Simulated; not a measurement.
# SeRb2Cl6, PBE: a self-consistent calculation at fixed positions

Program: an electronic-structure code (development build), plane waves with its own PAW datasets. The cell is strained, with displaced atoms. It was generated, and needn't be a real material.

## Input

Lengths are in Å, energies in eV and positions fractional. Keys for the starting density, mixing and convergence are left out.

```yaml
crystal:
  lattice:
    - [0.14766, 5.042218, 5.093735]
    - [5.07198, 0.140493, 5.100903]
    - [5.091017, 5.068422, 0.121456]
  atoms:
    - { symbol: Se, position: [0.026954, 0.989187, 0.001014] }
    - { symbol: Rb, position: [0.263731, 0.229546, 0.262209] }
    - { symbol: Rb, position: [0.763729, 0.75913, 0.738735] }
    - { symbol: Cl, position: [0.788012, 0.246748, 0.212717] }
    - { symbol: Cl, position: [0.225126, 0.790475, 0.235765] }
    - { symbol: Cl, position: [0.223844, 0.749351, 0.775627] }
    - { symbol: Cl, position: [0.775172, 0.227691, 0.741208] }
    - { symbol: Cl, position: [0.253305, 0.219438, 0.749535] }
    - { symbol: Cl, position: [0.764122, 0.759579, 0.246738] }
kpoints:
  mp_grid: { grid: [3, 3, 3], shift: [0.5, 0.0, 0.0] }
magnetization:
  spin_polarized: false
scf:
  occupations: { method: methfessel_paxton, width: 0.0307 }
  lower_state_search: "off"
hamiltonian:
  pseudopotentials: { kind: paw }
  xc: pbe
basis:
  ecutwfc: 420
```

## Result

- Free energy: -18490.3897 eV per cell, -2054.4877 eV per atom (its zero depends on the PAW datasets)
- Energy extrapolated to zero smearing: -18490.3897 eV per cell
- Valence electrons: 76
- k-points at the start of the run: 14
- Spin: not polarised

Electrons near each atom are the smooth valence density's integral over a sphere (radii in Å: Se 1.40, Rb 1.40, Cl 1.28). The spheres may overlap, only waves up to 11 Å⁻¹ are summed, and the values aren't ionic charges.

| Atom | Electrons |
|---|---|
| Se 1 | 15.08 |
| Rb 2 | 7.45 |
| Rb 3 | 7.45 |
| Cl 4 | 6.21 |
| Cl 5 | 6.28 |
| Cl 6 | 6.21 |
| Cl 7 | 6.18 |
| Cl 8 | 6.22 |
| Cl 9 | 6.18 |

Long-wave Fourier components of the smooth valence density, as the integral over the cell of the density times exp(-iG·r), in electrons:

| h k l | d, Å | Re | Im |
|---|---|---|---|
| 1 1 1 | 5.942 | 15.2 | -1.22 |
| 0 0 1 | 5.755 | 15.5 | 0.10 |
| 0 1 0 | 5.724 | 19.0 | 0.86 |
| 1 0 0 | 5.713 | 18.2 | -2.21 |
| 1 1 0 | 5.034 | 11.3 | -1.73 |
| 0 1 1 | 5.004 | 11.3 | 0.90 |
| 1 0 1 | 4.982 | 11.4 | -2.44 |
| 1 2 1 | 3.595 | 13.2 | -1.94 |
| 1 1 2 | 3.590 | 13.1 | -2.81 |
| 2 1 1 | 3.581 | 12.6 | -4.68 |
| 1 0 -1 | 3.506 | 13.4 | -2.18 |
| 0 1 -1 | 3.503 | 13.0 | 1.65 |
| 1 -1 0 | 3.474 | 13.1 | -4.92 |
| 2 2 1 | 3.081 | 7.47 | -2.36 |

This state isn't known to be the ground state.
